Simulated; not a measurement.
# La2Zn2Sn2, a composed functional: a self-consistent calculation at fixed positions

Program: an electronic-structure code (development build), plane waves with its own PAW datasets. The cell is a known structure type with other elements put in, then strained and with its atoms displaced. It was generated, and needn't be a real material.

## Input

Lengths are in Å, energies in eV and positions fractional. Keys for the starting density, mixing and convergence are left out.

```yaml
crystal:
  lattice:
    - [4.903363, 0.014001, -0.030252]
    - [-2.439556, 4.193801, -0.085701]
    - [-0.049573, -0.190781, 8.164504]
  atoms:
    - { symbol: La, position: [0.014289, 0.943442, 0.275285] }
    - { symbol: La, position: [0.985397, 0.988946, 0.788378] }
    - { symbol: Zn, position: [0.254266, 0.647561, 0.054947] }
    - { symbol: Zn, position: [0.615173, 0.352088, 0.545454] }
    - { symbol: Sn, position: [0.269334, 0.669236, 0.45413] }
    - { symbol: Sn, position: [0.652898, 0.381158, 0.982517] }
kpoints:
  mp_grid: { grid: [4, 4, 3], shift: [0.5, 0.0, 0.0] }
magnetization:
  spin_polarized: false
scf:
  occupations: { method: fermi_dirac }
  lower_state_search: "off"
hamiltonian:
  pseudopotentials: { kind: paw }
  xc: { exchange: { b88: 0.34, rpbe: 0.66 }, correlation: pbe }
basis:
  ecutwfc: 420
```

## Result

- Free energy: -31255.9986 eV per cell, -5209.3331 eV per atom (its zero depends on the PAW datasets)
- Energy extrapolated to zero smearing: -31255.9081 eV per cell
- Valence electrons: 74
- k-points at the start of the run: 24
- Spin: not polarised

Electrons near each atom are the smooth valence density's integral over a sphere (radii in Å: La 1.40, Zn 1.40, Sn 1.40). The spheres may overlap, only waves up to 11 Å⁻¹ are summed, and the values aren't ionic charges.

| Atom | Electrons |
|---|---|
| La 1 | 8.32 |
| La 2 | 8.18 |
| Zn 3 | 11.22 |
| Zn 4 | 11.10 |
| Sn 5 | 12.36 |
| Sn 6 | 12.36 |

Long-wave Fourier components of the smooth valence density, as its integral over the cell times exp(-iG·r), in electrons:

| h k l | d, Å | Re | Im |
|---|---|---|---|
| 0 0 1 | 8.157 | 1.01 | -3.07 |
| 1 0 0 | 4.244 | -2.33 | -5.16 |
| 1 -1 0 | 4.224 | -6.44 | -10.6 |
| 0 1 0 | 4.197 | -12.4 | 4.65 |
| 0 0 2 | 4.079 | 23.0 | 1.07 |
| 1 0 -1 | 3.819 | 12.2 | 4.96 |
| 0 1 -1 | 3.806 | -11.4 | -1.67 |
| 1 -1 1 | 3.772 | 5.36 | 4.74 |
| 1 -1 -1 | 3.731 | -4.27 | -4.91 |
| 1 0 1 | 3.713 | -6.93 | 0.12 |
| 0 1 1 | 3.662 | 7.27 | 0.57 |
| 0 1 -2 | 2.997 | -21.6 | -6.91 |
| 1 0 -2 | 2.992 | -18.6 | -7.10 |
| 1 -1 2 | 2.954 | -20.3 | -1.76 |

This state isn't known to be the ground state.
